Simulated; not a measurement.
# Na2MoMgO6, LDA: a self-consistent calculation at fixed positions

Program: an electronic-structure code (development build), plane waves with its own PAW datasets. The cell is a known structure type with other elements put in, then strained and with its atoms displaced. It was generated, and needn't be a real material.

## Input

Lengths are in Å, energies in eV and positions fractional. Keys for the starting density, mixing and convergence are left out.

```yaml
crystal:
  lattice:
    - [-0.072079, 5.296625, -0.06058]
    - [5.309063, -0.072439, -0.070377]
    - [2.666733, 2.6546, -3.765446]
  atoms:
    - { symbol: Na, position: [0.246686, 0.73413, 0.491486] }
    - { symbol: Na, position: [0.779766, 0.268861, 0.460439] }
    - { symbol: Mo, position: [0.990448, 0.991643, 0.009409] }
    - { symbol: Mg, position: [0.515311, 0.496091, 0.986353] }
    - { symbol: O, position: [0.251619, 0.241176, 0.510415] }
    - { symbol: O, position: [0.765948, 0.774565, 0.477678] }
    - { symbol: O, position: [0.222429, 0.301976, 0.981737] }
    - { symbol: O, position: [0.79871, 0.731894, 0.990439] }
    - { symbol: O, position: [0.260329, 0.797355, 0.960881] }
    - { symbol: O, position: [0.73917, 0.18338, 0.037546] }
kpoints:
  mp_grid: { grid: [4, 4, 5], shift: [0.0, 0.0, 0.0] }
magnetization:
  spin_polarized: false
scf:
  occupations: { method: cold, width: 0.2217 }
  lower_state_search: "off"
hamiltonian:
  pseudopotentials: { kind: paw }
  xc: lda
basis:
  ecutwfc: 420
```

## Result

- Free energy: -13009.5000 eV per cell, -1300.9500 eV per atom (its zero depends on the PAW datasets)
- Energy extrapolated to zero smearing: -13009.5077 eV per cell
- Valence electrons: 78
- k-points at the start of the run: 42
- Spin: not polarised

Electrons near each atom are the smooth valence density's integral over a sphere (radii in Å: Na 1.40, Mo 1.40, Mg 1.40, O 0.95). The spheres may overlap, only waves up to 11 Å⁻¹ are summed, and the values aren't ionic charges.

| Atom | Electrons |
|---|---|
| Na 1 | 8.37 |
| Na 2 | 8.38 |
| Mo 3 | 15.69 |
| Mg 4 | 10.62 |
| O 5 | 5.68 |
| O 6 | 5.81 |
| O 7 | 5.67 |
| O 8 | 5.78 |
| O 9 | 5.72 |
| O 10 | 5.85 |

Long-wave Fourier components of the smooth valence density, as its integral over the cell times exp(-iG·r), in electrons:

| h k l | d, Å | Re | Im |
|---|---|---|---|
| 0 1 1 | 4.367 | 1.18 | -0.85 |
| 1 0 1 | 4.354 | 6.93 | 0.14 |
| 1 0 0 | 4.258 | 5.53 | 1.06 |
| 0 1 0 | 4.258 | 2.53 | 0.74 |
| 1 -1 0 | 3.801 | 12.0 | 1.10 |
| 0 0 1 | 3.698 | 12.3 | -1.50 |
| 1 1 1 | 3.697 | 12.3 | 0.60 |
| 1 1 2 | 2.662 | 17.5 | 4.10 |
| 1 -1 -1 | 2.654 | 16.5 | -3.21 |
| 0 2 1 | 2.653 | 19.2 | 2.40 |
| 1 -1 1 | 2.647 | 17.8 | 1.44 |
| 2 0 1 | 2.647 | 18.7 | -0.81 |
| 1 1 0 | 2.570 | 16.6 | 1.81 |
| 1 -2 -1 | 2.291 | -8.47 | 1.66 |

This state isn't known to be the ground state.
